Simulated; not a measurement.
# Si2Cu2Er2, PBE: a self-consistent calculation at fixed positions

Program: an electronic-structure code (development build), plane waves with its own PAW datasets. The cell matches entry 1542219 of the Crystallography Open Database, at 1.037 times its volume per atom.

## Input

Lengths are in Å, energies in eV and positions fractional. Keys for the starting density, mixing and convergence are left out.

```yaml
crystal:
  lattice:
    - [4.17871481, 0.0, 0.0]
    - [-2.0893574, 3.6188743, 0.0]
    - [0.0, 0.0, 7.38688287]
  atoms:
    - { symbol: Si, position: [0.3333, 0.6667, 0.75] }
    - { symbol: Si, position: [0.6666, 0.3333, 0.25] }
    - { symbol: Cu, position: [0.3333, 0.6667, 0.25], spin: 1.0 }
    - { symbol: Cu, position: [0.6666, 0.3333, 0.75], spin: -1.0 }
    - { symbol: Er, position: [0.0, 0.0, 0.0], spin: 3.0 }
    - { symbol: Er, position: [0.0, 0.0, 0.5], spin: -3.0 }
kpoints:
  mp_grid: { grid: [5, 5, 3], shift: [0.0, 0.0, 0.5] }
magnetization:
  spin_polarized: true
scf:
  occupations: { method: fermi_dirac }
hamiltonian:
  pseudopotentials: { kind: paw }
  xc: pbe
basis:
  ecutwfc: 420
```

## Result

- Free energy: -38700.0584 eV per cell, -6450.0097 eV per atom (its zero depends on the PAW datasets)
- Energy extrapolated to zero smearing: -38699.9396 eV per cell
- Valence electrons: 90
- k-points at the start of the run: 38
- Spin: collinear
- Total spin moment of the cell: about 0.0 μB

Electrons near each atom are the smooth valence density's integral over a sphere (radii in Å: Si 1.40, Cu 1.40, Er 1.40). The spheres may overlap, only waves up to 11 Å⁻¹ are summed, and the values aren't ionic charges. The spin moments are the program's own, from other spheres that don't overlap.

| Atom | Electrons | Spin moment, μB |
|---|---|---|
| Si 1 | 3.47 | 0.00 |
| Si 2 | 3.47 | 0.00 |
| Cu 3 | 18.79 | 0.00 |
| Cu 4 | 18.79 | 0.00 |
| Er 5 | 19.94 | 2.62 |
| Er 6 | 19.94 | -2.62 |

Long-wave Fourier components of the smooth valence density, as its integral over the cell times exp(-iG·r), in electrons:

| h k l | d, Å | Re | Im |
|---|---|---|---|
| 0 0 2 | 3.693 | -2.57 | 0.00 |
| 0 1 0 | 3.619 | 14.8 | 0.00 |
| 1 0 0 | 3.619 | 14.8 | -0.01 |
| 1 -1 0 | 3.619 | 14.8 | -0.01 |
| 0 1 1 | 3.250 | 23.7 | 0.00 |
| 0 1 -1 | 3.250 | -23.7 | 0.00 |
| 1 0 1 | 3.250 | -23.7 | -0.01 |
| 1 0 -1 | 3.250 | 23.7 | 0.01 |
| 1 -1 1 | 3.250 | 23.7 | 0.01 |
| 1 -1 -1 | 3.250 | -23.7 | -0.01 |
| 0 1 2 | 2.585 | 40.1 | 0.00 |
| 0 1 -2 | 2.585 | 40.1 | 0.00 |
| 1 0 2 | 2.585 | 40.1 | 0.00 |
| 1 0 -2 | 2.585 | 40.1 | 0.00 |

This state isn't known to be the ground state. An open f shell has many self-consistent states, and a run often ends in a higher one.
